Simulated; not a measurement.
# W, r2SCAN with spin-orbit coupling: a self-consistent calculation at fixed positions

Program: an electronic-structure code (development build), plane waves with its own PAW datasets. The cell is a known structure type with other elements put in, then strained and with its atoms displaced. It was generated, and needn't be a real material.

## Input

Lengths are in Å, energies in eV and positions fractional. Keys for the starting density, mixing and convergence are left out.

```yaml
crystal:
  lattice:
    - [-1.663552, 1.669822, 1.587386]
    - [1.670647, -1.630753, 1.555413]
    - [1.625246, 1.592448, -1.548317]
  atoms:
    - { symbol: W, position: [0.12615, 0.07672, 0.0266] }
kpoints:
  mp_grid: { grid: [8, 8, 8], shift: [0.0, 0.5, 0.5] }
magnetization:
  noncollinear: true
  spin_orbit: true
scf:
  occupations: { method: cold, width: 0.1119 }
hamiltonian:
  pseudopotentials: { kind: paw_fr }
  xc: r2scan
basis:
  ecutwfc: 500
```

## Result

- Free energy: -10373.0365 eV per cell, -10373.0365 eV per atom (its zero depends on the PAW datasets)
- Energy extrapolated to zero smearing: -10373.0364 eV per cell
- Valence electrons: 14
- k-points at the start of the run: 256
- Spin: spinor wavefunctions, with every site's spin moment under 0.01 μB

Electrons near each atom are the smooth valence density's integral over a sphere (radii in Å: W 1.40). The spheres may overlap, only waves up to 11 Å⁻¹ are summed, and the values aren't ionic charges.

| Atom | Electrons |
|---|---|
| W 1 | 12.49 |

Long-wave Fourier components of the smooth valence density, as its integral over the cell times exp(-iG·r), in electrons:

| h k l | d, Å | Re | Im |
|---|---|---|---|
| 1 -1 0 | 2.345 | 4.93 | -1.58 |
| 0 0 1 | 2.291 | 4.89 | -0.82 |
| 1 0 0 | 2.291 | 3.48 | -3.53 |
| 0 1 0 | 2.280 | 4.36 | -2.28 |
| 1 0 -1 | 2.268 | 3.95 | -2.86 |
| 0 1 -1 | 2.235 | 4.52 | -1.47 |
| 1 -1 -1 | 1.648 | 2.39 | -0.34 |
| 1 -1 1 | 1.630 | 2.08 | -1.08 |
| 1 1 -1 | 1.571 | 0.94 | -1.88 |
| 2 -1 -1 | 1.346 | 0.74 | -1.01 |
| 2 -1 0 | 1.346 | 0.56 | -1.12 |
| 1 -2 0 | 1.339 | 1.21 | 0.21 |
| 0 1 1 | 1.329 | 0.94 | -0.71 |
| 1 0 1 | 1.327 | 0.67 | -0.96 |

This state isn't known to be the ground state.
